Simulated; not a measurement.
# Al4O8H4, LDA: a self-consistent calculation at fixed positions

Program: an electronic-structure code (development build), plane waves with its own PAW datasets. The cell is a known structure type with other elements put in, at an estimated volume, with no exact symmetry. It was generated, and needn't be a real material.

## Input

Lengths are in Å, energies in eV and positions fractional. Keys for the starting density, mixing and convergence are left out.

```yaml
crystal:
  lattice:
    - [4.38557105, -0.12144809, 0.13464419]
    - [-0.26011441, 9.31071857, -0.04965431]
    - [0.08705226, -0.01498925, 2.86222668]
  atoms:
    - { symbol: Al, position: [0.046721, 0.854036, 0.734951] }
    - { symbol: Al, position: [0.952263, 0.141117, 0.244173] }
    - { symbol: Al, position: [0.552263, 0.644368, 0.247817] }
    - { symbol: Al, position: [0.458236, 0.355949, 0.748565] }
    - { symbol: O, position: [0.710286, 0.200897, 0.746892] }
    - { symbol: O, position: [0.285237, 0.801599, 0.238569] }
    - { symbol: O, position: [0.213253, 0.297571, 0.248372] }
    - { symbol: O, position: [0.78445, 0.699014, 0.770637] }
    - { symbol: O, position: [0.195455, 0.052722, 0.753519] }
    - { symbol: O, position: [0.799067, 0.943471, 0.256403] }
    - { symbol: O, position: [0.695642, 0.444353, 0.250302] }
    - { symbol: O, position: [0.304993, 0.554516, 0.753876] }
    - { symbol: H, position: [0.416402, 0.087922, 0.754491] }
    - { symbol: H, position: [0.595559, 0.911954, 0.254514] }
    - { symbol: H, position: [0.914168, 0.40962, 0.247923] }
    - { symbol: H, position: [0.08861, 0.587938, 0.743193] }
kpoints:
  mp_grid: { grid: [4, 2, 6], shift: [0.5, 0.0, 0.0] }
magnetization:
  spin_polarized: false
scf:
  occupations: { method: fermi_dirac }
  lower_state_search: "off"
hamiltonian:
  pseudopotentials: { kind: paw }
  xc: lda
basis:
  ecutwfc: 420
```

## Result

- Free energy: -6574.2705 eV per cell, -410.8919 eV per atom (its zero depends on the PAW datasets)
- Energy extrapolated to zero smearing: -6574.2705 eV per cell
- Valence electrons: 64
- k-points at the start of the run: 24
- Spin: not polarised

Electrons near each atom are the smooth valence density's integral over a sphere (radii in Å: Al 1.40, O 0.95, H 0.66). The spheres may overlap, only waves up to 11 Å⁻¹ are summed, and the values aren't ionic charges.

| Atom | Electrons |
|---|---|
| Al 1 | 4.05 |
| Al 2 | 3.96 |
| Al 3 | 4.03 |
| Al 4 | 3.99 |
| O 5 | 5.84 |
| O 6 | 5.85 |
| O 7 | 5.88 |
| O 8 | 5.92 |
| O 9 | 5.96 |
| O 10 | 6.02 |
| O 11 | 5.95 |
| O 12 | 5.94 |
| H 13 | 0.97 |
| H 14 | 1.18 |
| H 15 | 0.90 |
| H 16 | 0.93 |

Long-wave Fourier components of the smooth valence density, as its integral over the cell times exp(-iG·r), in electrons:

| h k l | d, Å | Re | Im |
|---|---|---|---|
| 0 1 0 | 9.300 | 0.13 | 0.06 |
| 0 2 0 | 4.650 | -1.13 | 0.21 |
| 1 0 0 | 4.374 | -0.29 | 0.13 |
| 1 -1 0 | 4.045 | 5.68 | -0.25 |
| 1 1 0 | 3.877 | 5.37 | -0.07 |
| 1 -2 0 | 3.278 | 0.73 | -0.09 |
| 1 2 0 | 3.102 | -0.89 | -0.06 |
| 0 3 0 | 3.100 | 0.01 | 0.51 |
| 0 0 1 | 2.858 | 0.84 | -0.04 |
| 0 1 -1 | 2.738 | -0.23 | 0.90 |
| 0 1 1 | 2.726 | -0.31 | 0.62 |
| 1 -3 0 | 2.598 | 4.99 | 0.28 |
| 1 3 0 | 2.466 | 5.17 | 0.08 |
| 1 0 1 | 2.462 | 0.50 | -0.28 |

This state isn't known to be the ground state.
